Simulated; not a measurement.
# Ru2Li2C2, r2SCAN: a self-consistent calculation at fixed positions

Program: an electronic-structure code (development build), plane waves with its own PAW datasets. The cell is a known structure type with other elements put in, at an estimated volume. It was generated, and needn't be a real material.

## Input

Lengths are in Å, energies in eV and positions fractional. Keys for the starting density, mixing and convergence are left out.

```yaml
crystal:
  lattice:
    - [3.385132, 0.0, 0.0]
    - [0.0, 3.385132, 0.0]
    - [0.0, 0.0, 5.523882]
  atoms:
    - { symbol: Ru, position: [0.0, 0.0, 0.0] }
    - { symbol: Ru, position: [0.5, 0.5, 0.0] }
    - { symbol: Li, position: [0.5, 0.0, 0.76] }
    - { symbol: Li, position: [0.0, 0.5, 0.24] }
    - { symbol: C, position: [0.5, 0.0, 0.24] }
    - { symbol: C, position: [0.0, 0.5, 0.76] }
kpoints:
  mp_grid: { grid: [5, 5, 3], shift: [0.0, 0.0, 0.0] }
magnetization:
  spin_polarized: false
scf:
  occupations: { method: fermi_dirac }
  lower_state_search: "off"
hamiltonian:
  pseudopotentials: { kind: paw }
  xc: r2scan
basis:
  ecutwfc: 500
```

## Result

- Free energy: -12687.0986 eV per cell, -2114.5164 eV per atom (its zero depends on the PAW datasets)
- Energy extrapolated to zero smearing: -12687.0484 eV per cell
- Valence electrons: 46
- k-points at the start of the run: 12
- Spin: not polarised

Electrons near each atom are the smooth valence density's integral over a sphere (radii in Å: Ru 1.40, Li 1.40, C 1.06). The spheres may overlap, only waves up to 11 Å⁻¹ are summed, and the values aren't ionic charges.

| Atom | Electrons |
|---|---|
| Ru 1 | 16.38 |
| Ru 2 | 16.38 |
| Li 3 | 4.55 |
| Li 4 | 4.55 |
| C 5 | 3.72 |
| C 6 | 3.72 |

Long-wave Fourier components of the smooth valence density, as its integral over the cell times exp(-iG·r), in electrons:

| h k l | d, Å | Re | Im |
|---|---|---|---|
| 0 0 1 | 5.524 | 27.9 | 0.00 |
| 0 1 1 | 2.886 | 0.00 | -0.79 |
| 0 1 -1 | 2.886 | 0.00 | 0.79 |
| 1 0 1 | 2.886 | 0.00 | 0.79 |
| 1 0 -1 | 2.886 | 0.00 | -0.79 |
| 0 0 2 | 2.762 | 10.2 | 0.00 |
| 1 1 0 | 2.394 | 8.52 | 0.00 |
| 1 -1 0 | 2.394 | 8.52 | 0.00 |
| 1 1 1 | 2.196 | 13.0 | 0.00 |
| 1 1 -1 | 2.196 | 13.0 | 0.00 |
| 1 -1 1 | 2.196 | 13.0 | 0.00 |
| 1 -1 -1 | 2.196 | 13.0 | 0.00 |
| 0 1 2 | 2.140 | 0.00 | 0.17 |
| 0 1 -2 | 2.140 | 0.00 | -0.17 |

This state isn't known to be the ground state.
